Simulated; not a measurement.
# O6Sr2CuTe, a composed functional: a self-consistent calculation at fixed positions

Program: an electronic-structure code (development build), plane waves with its own PAW datasets. The cell matches entry 1521260 of the Crystallography Open Database, at 0.999 times its volume per atom.

## Input

Lengths are in Å, energies in eV and positions fractional. Keys for the starting density, mixing and convergence are left out.

```yaml
crystal:
  lattice:
    - [-2.71440061, 2.71440061, 4.231642]
    - [2.71440061, -2.71440061, 4.231642]
    - [2.71440061, 2.71440061, -4.231642]
  atoms:
    - { symbol: O, position: [0.206, 0.297, 0.503] }
    - { symbol: O, position: [0.297, 0.794, 0.091] }
    - { symbol: O, position: [0.794, 0.703, 0.497] }
    - { symbol: O, position: [0.703, 0.206, 0.909] }
    - { symbol: O, position: [0.28, 0.28, 0.0] }
    - { symbol: O, position: [0.72, 0.72, 0.0] }
    - { symbol: Sr, position: [0.75, 0.25, 0.5] }
    - { symbol: Sr, position: [0.25, 0.75, 0.5] }
    - { symbol: Cu, position: [0.0, 0.0, 0.0] }
    - { symbol: Te, position: [0.5, 0.5, 0.0] }
kpoints:
  mp_grid: { grid: [4, 4, 5], shift: [0.0, 0.0, 0.0] }
magnetization:
  spin_polarized: false
scf:
  occupations: { method: methfessel_paxton, width: 0.0348 }
  lower_state_search: "off"
hamiltonian:
  pseudopotentials: { kind: paw }
  xc: { exchange: { slater: 0.27, rpw86: 0.73 }, correlation: pbe }
basis:
  ecutwfc: 420
```

## Result

- Free energy: -24044.9000 eV per cell, -2404.4900 eV per atom (its zero depends on the PAW datasets)
- Energy extrapolated to zero smearing: -24044.8998 eV per cell
- Valence electrons: 91
- k-points at the start of the run: 42
- Spin: not polarised

Electrons near each atom are the smooth valence density's integral over a sphere (radii in Å: O 0.95, Sr 1.40, Cu 1.40, Te 1.40). The spheres may overlap, only waves up to 11 Å⁻¹ are summed, and the values aren't ionic charges.

| Atom | Electrons |
|---|---|
| O 1 | 5.74 |
| O 2 | 5.74 |
| O 3 | 5.74 |
| O 4 | 5.74 |
| O 5 | 5.76 |
| O 6 | 5.76 |
| Sr 7 | 8.02 |
| Sr 8 | 8.02 |
| Cu 9 | 18.94 |
| Te 10 | 15.55 |

Long-wave Fourier components of the smooth valence density, as its integral over the cell times exp(-iG·r), in electrons:

| h k l | d, Å | Re | Im |
|---|---|---|---|
| 0 1 0 | 4.569 | 2.38 | 0.00 |
| 0 1 -1 | 4.569 | 2.38 | 0.00 |
| 1 0 0 | 4.569 | 2.38 | 0.00 |
| 1 0 -1 | 4.569 | 2.38 | 0.00 |
| 1 1 -1 | 4.232 | 26.2 | 0.00 |
| 0 0 1 | 3.839 | 23.3 | 0.00 |
| 1 -1 0 | 3.839 | 23.3 | 0.00 |
| 0 2 -1 | 2.843 | 21.9 | 0.00 |
| 1 1 0 | 2.843 | 21.9 | 0.00 |
| 1 1 -2 | 2.843 | 21.9 | 0.00 |
| 2 0 -1 | 2.843 | 21.9 | 0.00 |
| 1 -1 1 | 2.714 | 24.7 | 0.00 |
| 1 -1 -1 | 2.714 | 24.7 | 0.00 |
| 1 2 -2 | 2.503 | 9.49 | 0.00 |

This state isn't known to be the ground state.
